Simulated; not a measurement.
# Ag6Se4Rb2, r2SCAN: a self-consistent calculation at fixed positions

Program: an electronic-structure code (development build), plane waves with its own PAW datasets. The cell is strained, with displaced atoms. It was generated, and needn't be a real material.

## Input

Lengths are in Å, energies in eV and positions fractional. Keys for the starting density, mixing and convergence are left out.

```yaml
crystal:
  lattice:
    - [-0.007536, 4.422012, -0.062321]
    - [8.107919, -2.225245, 0.347133]
    - [3.186761, 0.108316, -7.606269]
  atoms:
    - { symbol: Ag, position: [0.081247, 0.095586, 0.610953] }
    - { symbol: Ag, position: [0.961371, 0.88261, 0.422864] }
    - { symbol: Se, position: [0.503909, 0.046079, 0.76991] }
    - { symbol: Se, position: [0.433267, 0.935406, 0.266832] }
    - { symbol: Ag, position: [0.514844, 0.226966, 0.311837] }
    - { symbol: Ag, position: [0.439928, 0.853473, 0.650075] }
    - { symbol: Ag, position: [0.697338, 0.35195, 0.577782] }
    - { symbol: Ag, position: [0.25779, 0.616414, 0.401941] }
    - { symbol: Se, position: [0.22589, 0.412154, 0.283976] }
    - { symbol: Se, position: [0.856654, 0.582212, 0.708969] }
    - { symbol: Rb, position: [0.225719, 0.277222, 0.967454] }
    - { symbol: Rb, position: [0.861797, 0.738723, 0.040451] }
kpoints:
  mp_grid: { grid: [4, 3, 3], shift: [0.5, 0.5, 0.5] }
magnetization:
  spin_polarized: false
scf:
  occupations: { method: fermi_dirac }
  lower_state_search: "off"
hamiltonian:
  pseudopotentials: { kind: paw }
  xc: r2scan
basis:
  ecutwfc: 500
```

## Result

- Free energy: -74094.2343 eV per cell, -6174.5195 eV per atom (its zero depends on the PAW datasets)
- Energy extrapolated to zero smearing: -74094.2342 eV per cell
- Valence electrons: 196
- k-points at the start of the run: 18
- Spin: not polarised

Electrons near each atom are the smooth valence density's integral over a sphere (radii in Å: Ag 1.40, Se 1.40, Rb 1.40). The spheres may overlap, only waves up to 11 Å⁻¹ are summed, and the values aren't ionic charges.

| Atom | Electrons |
|---|---|
| Ag 1 | 18.23 |
| Ag 2 | 18.30 |
| Se 3 | 15.67 |
| Se 4 | 15.38 |
| Ag 5 | 18.34 |
| Ag 6 | 18.39 |
| Ag 7 | 18.22 |
| Ag 8 | 18.36 |
| Se 9 | 15.52 |
| Se 10 | 15.09 |
| Rb 11 | 7.49 |
| Rb 12 | 7.48 |

Long-wave Fourier components of the smooth valence density, as its integral over the cell times exp(-iG·r), in electrons:

| h k l | d, Å | Re | Im |
|---|---|---|---|
| 0 0 1 | 7.722 | -68.1 | -1.38 |
| 0 1 0 | 7.596 | 17.6 | -2.60 |
| 0 1 1 | 6.718 | -8.64 | 9.29 |
| 0 1 -1 | 4.660 | -1.23 | -13.8 |
| 1 -1 0 | 4.260 | -19.1 | -20.4 |
| 1 0 0 | 4.229 | -17.2 | -17.8 |
| 0 1 2 | 4.065 | -13.2 | -0.25 |
| 0 2 1 | 4.010 | 14.1 | 2.57 |
| 1 0 1 | 3.921 | -30.9 | 10.4 |
| 0 0 2 | 3.861 | -28.3 | -0.09 |
| 1 -1 -1 | 3.847 | -5.10 | 14.1 |
| 0 2 0 | 3.798 | 7.07 | 13.9 |
| 1 -1 1 | 3.624 | 22.0 | -2.26 |
| 1 0 -1 | 3.528 | 24.2 | -1.92 |

This state isn't known to be the ground state.
